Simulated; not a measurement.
# ErSi2S2, PBE: a self-consistent calculation at fixed positions

Program: an electronic-structure code (development build), plane waves with its own PAW datasets. The cell is a crystal's, with a point defect. It was generated, and needn't be a real material.

## Input

Lengths are in Å, energies in eV and positions fractional. Keys for the starting density, mixing and convergence are left out.

```yaml
crystal:
  lattice:
    - [3.759569, 0.094387, 0.007072]
    - [0.094387, 3.698869, -0.06151]
    - [0.016208, -0.140982, 8.641912]
  atoms:
    - { symbol: Er, position: [0.957966, 0.463014, 0.214064] }
    - { symbol: Si, position: [0.862588, 0.045013, 0.984409] }
    - { symbol: Si, position: [0.514502, 0.521724, 0.978309] }
    - { symbol: S, position: [0.018861, 0.427759, 0.597925] }
    - { symbol: S, position: [0.421743, 0.047358, 0.37162] }
kpoints:
  mp_grid: { grid: [5, 5, 2], shift: [0.5, 0.5, 0.0] }
magnetization:
  spin_polarized: false
scf:
  occupations: { method: fermi_dirac }
  lower_state_search: "off"
hamiltonian:
  pseudopotentials: { kind: paw }
  xc: pbe
basis:
  ecutwfc: 420
```

## Result

- Free energy: -15160.2103 eV per cell, -3032.0421 eV per atom (its zero depends on the PAW datasets)
- Energy extrapolated to zero smearing: -15159.9241 eV per cell
- Valence electrons: 42
- k-points at the start of the run: 26
- Spin: not polarised

Electrons near each atom are the smooth valence density's integral over a sphere (radii in Å: Er 1.40, Si 1.40, S 1.32). The spheres may overlap, only waves up to 11 Å⁻¹ are summed, and the values aren't ionic charges.

| Atom | Electrons |
|---|---|
| Er 1 | 20.15 |
| Si 2 | 3.48 |
| Si 3 | 3.43 |
| S 4 | 4.80 |
| S 5 | 5.11 |

Long-wave Fourier components of the smooth valence density, as its integral over the cell times exp(-iG·r), in electrons:

| h k l | d, Å | Re | Im |
|---|---|---|---|
| 0 0 1 | 8.638 | 3.15 | -20.1 |
| 0 0 2 | 4.319 | -10.4 | -6.63 |
| 1 0 0 | 3.756 | 15.6 | 3.76 |
| 0 1 0 | 3.694 | -15.7 | -6.60 |
| 1 0 1 | 3.451 | 5.35 | -7.54 |
| 1 0 -1 | 3.438 | -0.68 | 14.7 |
| 0 1 -1 | 3.438 | 0.12 | -10.4 |
| 0 1 1 | 3.356 | -6.70 | 11.6 |
| 0 0 3 | 2.879 | -4.54 | 12.1 |
| 0 1 -2 | 2.854 | 13.0 | -7.50 |
| 1 0 2 | 2.841 | -9.21 | -12.6 |
| 1 0 -2 | 2.827 | -13.8 | 7.86 |
| 0 1 2 | 2.762 | 9.51 | 12.2 |
| 1 1 0 | 2.703 | -14.5 | -7.32 |

This state isn't known to be the ground state.
